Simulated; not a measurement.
# Cd2Ti2O6, PBE: a self-consistent calculation at fixed positions

Program: an electronic-structure code (development build), plane waves with its own PAW datasets. The cell is strained, with displaced atoms. It was generated, and needn't be a real material.

## Input

Lengths are in Å, energies in eV and positions fractional. Keys for the starting density, mixing and convergence are left out.

```yaml
crystal:
  lattice:
    - [2.349622, -1.712062, -4.295132]
    - [-0.033272, 2.960026, -4.343318]
    - [3.449017, 1.680655, 4.318435]
  atoms:
    - { symbol: Cd, position: [0.3478, 0.385132, 0.045095] }
    - { symbol: Cd, position: [0.648069, 0.689905, 0.99882] }
    - { symbol: Ti, position: [0.122652, 0.187128, 0.470391] }
    - { symbol: Ti, position: [0.825128, 0.904402, 0.559201] }
    - { symbol: O, position: [0.518744, 0.981136, 0.742748] }
    - { symbol: O, position: [0.264989, 0.528591, 0.795817] }
    - { symbol: O, position: [0.943567, 0.279767, 0.762036] }
    - { symbol: O, position: [0.456017, 0.063924, 0.235668] }
    - { symbol: O, position: [0.759033, 0.458104, 0.25138] }
    - { symbol: O, position: [0.025936, 0.738458, 0.189015] }
kpoints:
  mp_grid: { grid: [4, 4, 4], shift: [0.0, 0.0, 0.0] }
magnetization:
  spin_polarized: false
scf:
  occupations: { method: fermi_dirac }
  lower_state_search: "off"
hamiltonian:
  pseudopotentials: { kind: paw }
  xc: pbe
basis:
  ecutwfc: 420
```

## Result

- Free energy: -24909.5193 eV per cell, -2490.9519 eV per atom (its zero depends on the PAW datasets)
- Energy extrapolated to zero smearing: -24909.5027 eV per cell
- Valence electrons: 100
- k-points at the start of the run: 36
- Spin: not polarised

Electrons near each atom are the smooth valence density's integral over a sphere (radii in Å: Cd 1.40, Ti 1.40, O 0.95). The spheres may overlap, only waves up to 11 Å⁻¹ are summed, and the values aren't ionic charges.

| Atom | Electrons |
|---|---|
| Cd 1 | 20.16 |
| Cd 2 | 19.83 |
| Ti 3 | 11.12 |
| Ti 4 | 10.89 |
| O 5 | 5.67 |
| O 6 | 5.86 |
| O 7 | 5.70 |
| O 8 | 5.73 |
| O 9 | 5.73 |
| O 10 | 5.80 |

Long-wave Fourier components of the smooth valence density, as its integral over the cell times exp(-iG·r), in electrons:

| h k l | d, Å | Re | Im |
|---|---|---|---|
| 0 0 1 | 4.928 | 19.1 | -2.77 |
| 0 1 0 | 4.348 | -8.85 | -0.64 |
| 1 0 0 | 4.322 | -8.86 | 1.69 |
| 1 1 -1 | 4.319 | -5.96 | 3.44 |
| 0 1 -1 | 3.904 | -26.8 | 4.40 |
| 1 1 0 | 3.852 | -20.3 | 3.32 |
| 1 0 -1 | 3.828 | -23.3 | -4.56 |
| 1 0 1 | 2.872 | -22.7 | -0.84 |
| 1 1 -2 | 2.861 | -20.9 | -1.83 |
| 0 1 1 | 2.856 | -24.0 | 12.1 |
| 1 2 -1 | 2.628 | 22.8 | -11.7 |
| 1 -1 0 | 2.622 | 23.4 | 9.77 |
| 2 1 -1 | 2.593 | 27.9 | 0.14 |
| 0 1 -2 | 2.495 | -7.92 | 5.10 |

This state isn't known to be the ground state.
